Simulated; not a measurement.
# IYbBi2O4, BLYP: a self-consistent calculation at fixed positions

Program: an electronic-structure code (development build), plane waves with its own PAW datasets. The cell is strained, with displaced atoms. It was generated, and needn't be a real material.

## Input

Lengths are in Å, energies in eV and positions fractional. Keys for the starting density, mixing and convergence are left out.

```yaml
crystal:
  lattice:
    - [3.86853, -0.004599, 0.003285]
    - [-0.004599, 3.886838, 0.021022]
    - [0.008094, 0.051798, 9.471189]
  atoms:
    - { symbol: I, position: [0.018444, 0.010522, 0.49596] }
    - { symbol: Yb, position: [0.029244, 0.998504, 0.986046] }
    - { symbol: Bi, position: [0.523882, 0.505735, 0.746363] }
    - { symbol: Bi, position: [0.566034, 0.527381, 0.269218] }
    - { symbol: O, position: [0.507056, 5.6e-05, 0.859412] }
    - { symbol: O, position: [0.976414, 0.423789, 0.851917] }
    - { symbol: O, position: [0.471649, 0.976231, 0.134007] }
    - { symbol: O, position: [0.972022, 0.538931, 0.126894] }
kpoints:
  mp_grid: { grid: [5, 5, 2], shift: [0.5, 0.5, 0.5] }
magnetization:
  spin_polarized: false
scf:
  occupations: { method: gaussian, width: 0.0336 }
  lower_state_search: "off"
hamiltonian:
  pseudopotentials: { kind: paw }
  xc: blyp
basis:
  ecutwfc: 420
```

## Result

- Free energy: -48478.9228 eV per cell, -6059.8653 eV per atom (its zero depends on the PAW datasets)
- Energy extrapolated to zero smearing: -48478.9194 eV per cell
- Valence electrons: 95
- k-points at the start of the run: 25
- Spin: not polarised

Electrons near each atom are the smooth valence density's integral over a sphere (radii in Å: I 1.40, Yb 1.40, Bi 1.40, O 0.95). The spheres may overlap, only waves up to 11 Å⁻¹ are summed, and the values aren't ionic charges.

| Atom | Electrons |
|---|---|
| I 1 | 15.17 |
| Yb 2 | 22.26 |
| Bi 3 | 12.86 |
| Bi 4 | 12.76 |
| O 5 | 5.75 |
| O 6 | 5.79 |
| O 7 | 5.65 |
| O 8 | 5.69 |

Long-wave Fourier components of the smooth valence density, as its integral over the cell times exp(-iG·r), in electrons:

| h k l | d, Å | Re | Im |
|---|---|---|---|
| 0 0 1 | 9.471 | 20.0 | 2.31 |
| 0 0 2 | 4.735 | 8.09 | 5.94 |
| 0 1 0 | 3.887 | 12.1 | 1.01 |
| 1 0 0 | 3.869 | 11.8 | 1.51 |
| 0 1 1 | 3.610 | 12.6 | 1.89 |
| 1 0 1 | 3.583 | 9.10 | -0.99 |
| 0 1 -1 | 3.582 | 3.72 | -0.47 |
| 1 0 -1 | 3.579 | 5.60 | -2.57 |
| 0 0 3 | 3.157 | -6.48 | 0.91 |
| 0 1 2 | 3.021 | 45.2 | 0.89 |
| 1 0 2 | 2.998 | 39.7 | -6.58 |
| 1 0 -2 | 2.993 | 41.6 | -10.2 |
| 0 1 -2 | 2.988 | 37.8 | -3.99 |
| 1 -1 0 | 2.745 | 22.0 | -6.21 |

This state isn't known to be the ground state.
